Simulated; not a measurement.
# Ni3Sb, PBE: a self-consistent calculation at fixed positions

Program: an electronic-structure code (development build), plane waves with its own PAW datasets. The cell is a known structure type with other elements put in, at an estimated volume. It was generated, and needn't be a real material.

## Input

Lengths are in Å, energies in eV and positions fractional. Keys for the starting density, mixing and convergence are left out.

```yaml
crystal:
  lattice:
    - [3.787188, 0.0, 0.0]
    - [0.0, 3.787188, 0.0]
    - [0.0, 0.0, 3.787188]
  atoms:
    - { symbol: Ni, position: [0.0, 0.5, 0.5] }
    - { symbol: Ni, position: [0.5, 0.0, 0.5] }
    - { symbol: Ni, position: [0.5, 0.5, 0.0] }
    - { symbol: Sb, position: [0.0, 0.0, 0.0] }
kpoints:
  mp_grid: { grid: [5, 5, 5], shift: [0.5, 0.5, 0.5] }
magnetization:
  spin_polarized: false
scf:
  occupations: { method: fermi_dirac, width: 0.0597 }
  lower_state_search: "off"
hamiltonian:
  pseudopotentials: { kind: paw }
  xc: pbe
basis:
  ecutwfc: 420
```

## Result

- Free energy: -24004.1325 eV per cell, -6001.0331 eV per atom (its zero depends on the PAW datasets)
- Energy extrapolated to zero smearing: -24004.1087 eV per cell
- Valence electrons: 69
- k-points at the start of the run: 10
- Spin: not polarised

Electrons near each atom are the smooth valence density's integral over a sphere (radii in Å: Ni 1.38, Sb 1.40). The spheres may overlap, only waves up to 11 Å⁻¹ are summed, and the values aren't ionic charges.

| Atom | Electrons |
|---|---|
| Ni 1 | 17.72 |
| Ni 2 | 17.72 |
| Ni 3 | 17.72 |
| Sb 4 | 13.34 |

Long-wave Fourier components of the smooth valence density, as its integral over the cell times exp(-iG·r), in electrons:

| h k l | d, Å | Re | Im |
|---|---|---|---|
| 0 0 1 | 3.787 | -4.57 | 0.00 |
| 0 1 0 | 3.787 | -4.57 | 0.00 |
| 1 0 0 | 3.787 | -4.57 | 0.00 |
| 0 1 1 | 2.678 | -4.81 | 0.00 |
| 0 1 -1 | 2.678 | -4.81 | 0.00 |
| 1 0 1 | 2.678 | -4.81 | 0.00 |
| 1 0 -1 | 2.678 | -4.81 | 0.00 |
| 1 1 0 | 2.678 | -4.81 | 0.00 |
| 1 -1 0 | 2.678 | -4.81 | 0.00 |
| 1 1 1 | 2.187 | 40.2 | 0.00 |
| 1 1 -1 | 2.187 | 40.2 | 0.00 |
| 1 -1 1 | 2.187 | 40.2 | 0.00 |
| 1 -1 -1 | 2.187 | 40.2 | 0.00 |
| 0 0 2 | 1.894 | 35.4 | 0.00 |

This state isn't known to be the ground state.
